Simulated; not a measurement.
# Te9Rb2, LDA: a self-consistent calculation at fixed positions

Program: an electronic-structure code (development build), plane waves with its own PAW datasets. The system is an isolated atom, molecule or cluster in a periodic box.

## Input

Lengths are in Å, energies in eV and positions fractional. Keys for the starting density, mixing and convergence are left out.

```yaml
crystal:
  lattice:
    - [16.170221, 0.0, 0.0]
    - [0.0, 14.852163, 0.0]
    - [0.0, 0.0, 16.34471]
  atoms:
    - { symbol: Te, position: [0.385456109, 0.306754704, 0.46819964] }
    - { symbol: Rb, position: [0.600334822, 0.533019897, 0.359602276] }
    - { symbol: Te, position: [0.503865475, 0.519909435, 0.496849763] }
    - { symbol: Te, position: [0.661810845, 0.371131172, 0.396890543] }
    - { symbol: Te, position: [0.718249316, 0.608780475, 0.454894352] }
    - { symbol: Te, position: [0.532680288, 0.693245296, 0.32930145] }
    - { symbol: Te, position: [0.481000737, 0.454187283, 0.278742844] }
    - { symbol: Te, position: [0.553908312, 0.31545563, 0.627098659] }
    - { symbol: Te, position: [0.281750684, 0.507530243, 0.566366076] }
    - { symbol: Rb, position: [0.41953532, 0.414349058, 0.595978] }
    - { symbol: Te, position: [0.457217026, 0.520628195, 0.721257156] }
kpoints:
  mp_grid: { grid: [1, 1, 1], shift: [0.0, 0.0, 0.0] }
magnetization:
  spin_polarized: false
scf:
  occupations: { method: cold, width: 0.0151 }
  lower_state_search: "off"
hamiltonian:
  pseudopotentials: { kind: paw }
  xc: lda
basis:
  ecutwfc: 420
```

## Result

- Free energy: -67764.7742 eV per cell, -6160.4340 eV per atom (its zero depends on the PAW datasets)
- Energy extrapolated to zero smearing: -67764.7729 eV per cell
- Valence electrons: 162
- k-points at the start of the run: 1
- Spin: not polarised

Electrons near each atom are the smooth valence density's integral over a sphere (radii in Å: Te 1.40, Rb 1.40). The spheres may overlap, only waves up to 11 Å⁻¹ are summed, and the values aren't ionic charges.

| Atom | Electrons |
|---|---|
| Te 1 | 13.94 |
| Rb 2 | 8.00 |
| Te 3 | 14.01 |
| Te 4 | 13.94 |
| Te 5 | 13.93 |
| Te 6 | 13.95 |
| Te 7 | 13.96 |
| Te 8 | 13.94 |
| Te 9 | 13.94 |
| Rb 10 | 8.03 |
| Te 11 | 13.94 |

Long-wave Fourier components of the smooth valence density, as its integral over the cell times exp(-iG·r), in electrons:

| h k l | d, Å | Re | Im |
|---|---|---|---|
| 0 0 1 | 16.345 | -110 | -15.2 |
| 1 0 0 | 16.170 | -117 | 6.66 |
| 0 1 0 | 14.852 | -117 | -18.1 |
| 1 0 1 | 11.495 | 95.4 | 6.06 |
| 1 0 -1 | 11.495 | 48.1 | -16.7 |
| 0 1 1 | 10.992 | 90.3 | 23.7 |
| 0 1 -1 | 10.992 | 64.2 | 9.85 |
| 1 1 0 | 10.938 | 72.8 | 15.3 |
| 1 -1 0 | 10.938 | 93.1 | -17.7 |
| 1 1 1 | 9.091 | -72.3 | -13.6 |
| 1 1 -1 | 9.091 | -3.69 | -13.2 |
| 1 -1 1 | 9.091 | -66.4 | 7.45 |
| 1 -1 -1 | 9.091 | -51.4 | 29.8 |
| 0 0 2 | 8.172 | 19.9 | 15.4 |

This state isn't known to be the ground state.
